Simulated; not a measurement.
# CoV2O6, a composed functional: a self-consistent calculation at fixed positions

Program: an electronic-structure code (development build), plane waves with its own PAW datasets. The cell is a slab in vacuum. It was generated, and needn't be a real material.

## Input

Lengths are in Å, energies in eV and positions fractional. Keys for the starting density, mixing and convergence are left out.

```yaml
crystal:
  lattice:
    - [6.815866, 0.0, 0.0]
    - [1.705519, -4.833223, 0.0]
    - [0.0, 0.0, 16.173757]
  atoms:
    - { symbol: Co, position: [0.077472, 0.751968, 0.182675] }
    - { symbol: V, position: [0.709987, 0.413877, 0.14284] }
    - { symbol: V, position: [0.35336, 0.366297, 0.014046] }
    - { symbol: O, position: [0.937422, 0.14959, 0.115435] }
    - { symbol: O, position: [0.12104, 0.626769, 0.05253] }
    - { symbol: O, position: [0.801427, 0.6932, 0.176323] }
    - { symbol: O, position: [0.358888, 0.812394, 0.18923] }
    - { symbol: O, position: [0.479866, 0.210869, 0.12058] }
    - { symbol: O, position: [0.581492, 0.546159, 0.038027] }
kpoints:
  mp_grid: { grid: [3, 4, 1], shift: [0.5, 0.5, 0.0] }
magnetization:
  spin_polarized: false
scf:
  occupations: { method: fermi_dirac, width: 0.0519 }
  lower_state_search: "off"
hamiltonian:
  pseudopotentials: { kind: paw }
  xc: { exchange: r2scan, correlation: pbesol }
basis:
  ecutwfc: 500
```

## Result

- Free energy: -14385.2445 eV per cell, -1598.3605 eV per atom (its zero depends on the PAW datasets)
- Energy extrapolated to zero smearing: -14385.1881 eV per cell
- Valence electrons: 79
- k-points at the start of the run: 6
- Spin: not polarised

Electrons near each atom are the smooth valence density's integral over a sphere (radii in Å: Co 1.39, V 1.40, O 0.95). The spheres may overlap, only waves up to 11 Å⁻¹ are summed, and the values aren't ionic charges.

| Atom | Electrons |
|---|---|
| Co 1 | 16.06 |
| V 2 | 12.89 |
| V 3 | 12.25 |
| O 4 | 5.59 |
| O 5 | 5.54 |
| O 6 | 5.60 |
| O 7 | 5.37 |
| O 8 | 5.47 |
| O 9 | 5.55 |

Long-wave Fourier components of the smooth valence density, as its integral over the cell times exp(-iG·r), in electrons:

| h k l | d, Å | Re | Im |
|---|---|---|---|
| 0 0 1 | 16.174 | 52.6 | -48.8 |
| 0 0 2 | 8.087 | 1.56 | -52.6 |
| 1 0 0 | 6.427 | 1.03 | -3.89 |
| 1 0 1 | 5.973 | -2.40 | -11.4 |
| 1 0 -1 | 5.973 | -6.24 | 3.48 |
| 0 0 3 | 5.391 | -23.7 | -17.3 |
| 1 0 2 | 5.032 | -8.93 | -10.9 |
| 1 0 -2 | 5.032 | -18.1 | -1.22 |
| 0 1 0 | 4.833 | -19.9 | 7.92 |
| 1 1 0 | 4.683 | 15.7 | 14.2 |
| 0 1 1 | 4.631 | -4.71 | 3.91 |
| 0 1 -1 | 4.631 | -30.4 | -8.80 |
| 1 1 1 | 4.499 | 14.3 | -0.03 |
| 1 1 -1 | 4.499 | 4.96 | 23.2 |

This state isn't known to be the ground state.
